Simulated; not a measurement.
# Zn12F23N, r2SCAN: a self-consistent calculation at fixed positions

Program: an electronic-structure code (development build), plane waves with its own PAW datasets. The cell is a crystal's, with a point defect. It was generated, and needn't be a real material.

## Input

Lengths are in Å, energies in eV and positions fractional. Keys for the starting density, mixing and convergence are left out.

```yaml
crystal:
  lattice:
    - [4.74539387, 4.74539387, 0.0]
    - [-4.74539387, 4.74539387, 0.0]
    - [0.0, 0.0, 9.39587987]
  atoms:
    - { symbol: Zn, position: [0.0, 0.0, 0.0] }
    - { symbol: Zn, position: [0.0, 0.0, 0.333333333] }
    - { symbol: Zn, position: [0.0, 0.0, 0.666666667] }
    - { symbol: Zn, position: [0.5, 0.5, 0.0] }
    - { symbol: Zn, position: [0.5, 0.5, 0.333333333] }
    - { symbol: Zn, position: [0.5, 0.5, 0.666666667] }
    - { symbol: Zn, position: [0.5, 0.0, 0.166666667] }
    - { symbol: Zn, position: [0.5, 0.0, 0.5] }
    - { symbol: Zn, position: [0.5, 0.0, 0.833333333] }
    - { symbol: Zn, position: [0.0, 0.5, 0.166666667] }
    - { symbol: Zn, position: [0.0, 0.5, 0.5] }
    - { symbol: Zn, position: [0.0, 0.5, 0.833333333] }
    - { symbol: F, position: [0.304, 0.0, 0.0] }
    - { symbol: F, position: [0.304, 0.0, 0.333333333] }
    - { symbol: F, position: [0.304, 0.0, 0.666666667] }
    - { symbol: F, position: [0.804, 0.5, 0.0] }
    - { symbol: F, position: [0.804, 0.5, 0.333333333] }
    - { symbol: F, position: [0.804, 0.5, 0.666666667] }
    - { symbol: F, position: [0.696, 0.0, 0.0] }
    - { symbol: F, position: [0.696, 0.0, 0.333333333] }
    - { symbol: F, position: [0.696, 0.0, 0.666666667] }
    - { symbol: F, position: [0.196, 0.5, 0.0] }
    - { symbol: F, position: [0.196, 0.5, 0.333333333] }
    - { symbol: F, position: [0.196, 0.5, 0.666666667] }
    - { symbol: F, position: [0.5, 0.696, 0.166666667] }
    - { symbol: F, position: [0.5, 0.696, 0.5] }
    - { symbol: F, position: [0.5, 0.696, 0.833333333] }
    - { symbol: F, position: [0.0, 0.196, 0.166666667] }
    - { symbol: F, position: [0.0, 0.196, 0.5] }
    - { symbol: F, position: [0.0, 0.196, 0.833333333] }
    - { symbol: F, position: [0.5, 0.304, 0.166666667] }
    - { symbol: F, position: [0.5, 0.304, 0.5] }
    - { symbol: F, position: [0.5, 0.304, 0.833333333] }
    - { symbol: F, position: [0.0, 0.804, 0.166666667] }
    - { symbol: F, position: [0.0, 0.804, 0.5] }
    - { symbol: "N", position: [0.0, 0.804, 0.833333333], spin: 2.0 }
kpoints:
  mp_grid: { grid: [3, 3, 2], shift: [0.0, 0.0, 0.5] }
magnetization:
  spin_polarized: true
scf:
  occupations: { method: fermi_dirac }
hamiltonian:
  pseudopotentials: { kind: paw }
  xc: r2scan
basis:
  ecutwfc: 500
```

## Result

- Free energy: -58936.2976 eV per cell, -1637.1194 eV per atom (its zero depends on the PAW datasets)
- Energy extrapolated to zero smearing: -58936.2904 eV per cell
- Valence electrons: 310
- k-points at the start of the run: 4
- Spin: collinear

Electrons near each atom are the smooth valence density's integral over a sphere (radii in Å: Zn 1.40, F 0.96, N 1.02). The spheres may overlap, only waves up to 11 Å⁻¹ are summed, and the values aren't ionic charges. The spin moments are the program's own, from other spheres that don't overlap.

| Atom | Electrons | Spin moment, μB |
|---|---|---|
| Zn 1 | 11.58 | 0.06 |
| Zn 2 | 11.50 | 0.00 |
| Zn 3 | 11.58 | 0.06 |
| Zn 4 | 11.50 | 0.00 |
| Zn 5 | 11.50 | 0.00 |
| Zn 6 | 11.50 | 0.00 |
| Zn 7 | 11.50 | 0.00 |
| Zn 8 | 11.50 | 0.00 |
| Zn 9 | 11.50 | 0.00 |
| Zn 10 | 11.50 | 0.00 |
| Zn 11 | 11.50 | 0.00 |
| Zn 12 | 11.64 | 0.01 |
| F 13 | 6.77 | 0.02 |
| F 14 | 6.77 | 0.00 |
| F 15 | 6.77 | 0.02 |
| F 16 | 6.77 | 0.01 |
| F 17 | 6.77 | 0.00 |
| F 18 | 6.77 | 0.01 |
| F 19 | 6.77 | 0.02 |
| F 20 | 6.77 | 0.00 |
| F 21 | 6.77 | 0.02 |
| F 22 | 6.77 | 0.01 |
| F 23 | 6.77 | 0.00 |
| F 24 | 6.77 | 0.01 |
| F 25 | 6.77 | 0.00 |
| F 26 | 6.77 | 0.00 |
| F 27 | 6.77 | 0.00 |
| F 28 | 6.77 | 0.00 |
| F 29 | 6.77 | 0.00 |
| F 30 | 6.77 | 0.01 |
| F 31 | 6.77 | 0.00 |
| F 32 | 6.77 | 0.00 |
| F 33 | 6.77 | 0.00 |
| F 34 | 6.77 | 0.02 |
| F 35 | 6.77 | 0.02 |
| N 36 | 4.50 | 1.32 |

Long-wave Fourier components of the smooth valence density, as its integral over the cell times exp(-iG·r), in electrons:

| h k l | d, Å | Re | Im |
|---|---|---|---|
| 0 0 1 | 9.396 | -1.01 | -1.74 |
| 0 1 0 | 6.711 | -0.77 | -1.97 |
| 1 0 0 | 6.711 | -2.05 | 0.00 |
| 0 1 1 | 5.461 | 1.36 | -1.64 |
| 0 1 -1 | 5.461 | -2.10 | -0.36 |
| 1 0 1 | 5.461 | -1.02 | -1.77 |
| 1 0 -1 | 5.461 | -1.02 | 1.77 |
| 1 1 0 | 4.745 | -0.75 | -1.99 |
| 1 -1 0 | 4.745 | -0.75 | 1.99 |
| 0 0 2 | 4.698 | 1.03 | -1.79 |
| 1 1 1 | 4.236 | 1.37 | -1.64 |
| 1 1 -1 | 4.236 | -2.10 | -0.37 |
| 1 -1 1 | 4.236 | -2.10 | 0.37 |
| 1 -1 -1 | 4.236 | 1.37 | 1.64 |

This state isn't known to be the ground state.
